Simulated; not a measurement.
# InTl3, PBE0: a self-consistent calculation at fixed positions

Program: an electronic-structure code (development build), plane waves with its own PAW datasets. The cell is a known structure type with other elements put in, at an estimated volume. It was generated, and needn't be a real material.

## Input

Lengths are in Å, energies in eV and positions fractional. Keys for the starting density, mixing and convergence are left out.

```yaml
crystal:
  lattice:
    - [4.624305, 0.0, 0.0]
    - [0.0, 4.624305, 0.0]
    - [0.0, 0.0, 4.624305]
  atoms:
    - { symbol: In, position: [0.0, 0.0, 0.0] }
    - { symbol: Tl, position: [0.0, 0.5, 0.5] }
    - { symbol: Tl, position: [0.5, 0.0, 0.5] }
    - { symbol: Tl, position: [0.5, 0.5, 0.0] }
kpoints:
  mp_grid: { grid: [2, 2, 2], shift: [0, 0, 0] }
magnetization:
  spin_polarized: false
scf:
  occupations: { method: fermi_dirac }
hamiltonian:
  pseudopotentials: { kind: paw }
  xc: pbe0
basis:
  ecutwfc: 420
```

## Result

The hybrid ran on the mesh above. Its free energy and density were then corrected to a 4×4×4 mesh, by adding the change that a PBE run showed between the two meshes.

- Free energy: -39934.2014 eV per cell, -9983.5504 eV per atom (its zero depends on the PAW datasets)
- Valence electrons: 52
- k-points at the start of the run: 4
- Spin: not polarised

Electrons near each atom are the smooth valence density's integral over a sphere (radii in Å: In 1.40, Tl 1.40). The spheres may overlap, only waves up to 11 Å⁻¹ are summed, and the values aren't ionic charges.

| Atom | Electrons |
|---|---|
| In 1 | 11.38 |
| Tl 2 | 11.33 |
| Tl 3 | 11.33 |
| Tl 4 | 11.33 |

Long-wave Fourier components of the smooth valence density, as its integral over the cell times exp(-iG·r), in electrons:

| h k l | d, Å | Re | Im |
|---|---|---|---|
| 0 0 1 | 4.624 | 0.27 | 0.00 |
| 0 1 0 | 4.624 | 0.27 | 0.00 |
| 1 0 0 | 4.624 | 0.27 | 0.00 |
| 0 1 1 | 3.270 | 0.55 | 0.00 |
| 0 1 -1 | 3.270 | 0.55 | 0.00 |
| 1 0 1 | 3.270 | 0.55 | 0.00 |
| 1 0 -1 | 3.270 | 0.55 | 0.00 |
| 1 1 0 | 3.270 | 0.55 | 0.00 |
| 1 -1 0 | 3.270 | 0.55 | 0.00 |
| 1 1 1 | 2.670 | 24.8 | 0.00 |
| 1 1 -1 | 2.670 | 24.8 | 0.00 |
| 1 -1 1 | 2.670 | 24.8 | 0.00 |
| 1 -1 -1 | 2.670 | 24.8 | 0.00 |
| 0 0 2 | 2.312 | 20.4 | 0.00 |

This state isn't known to be the ground state.
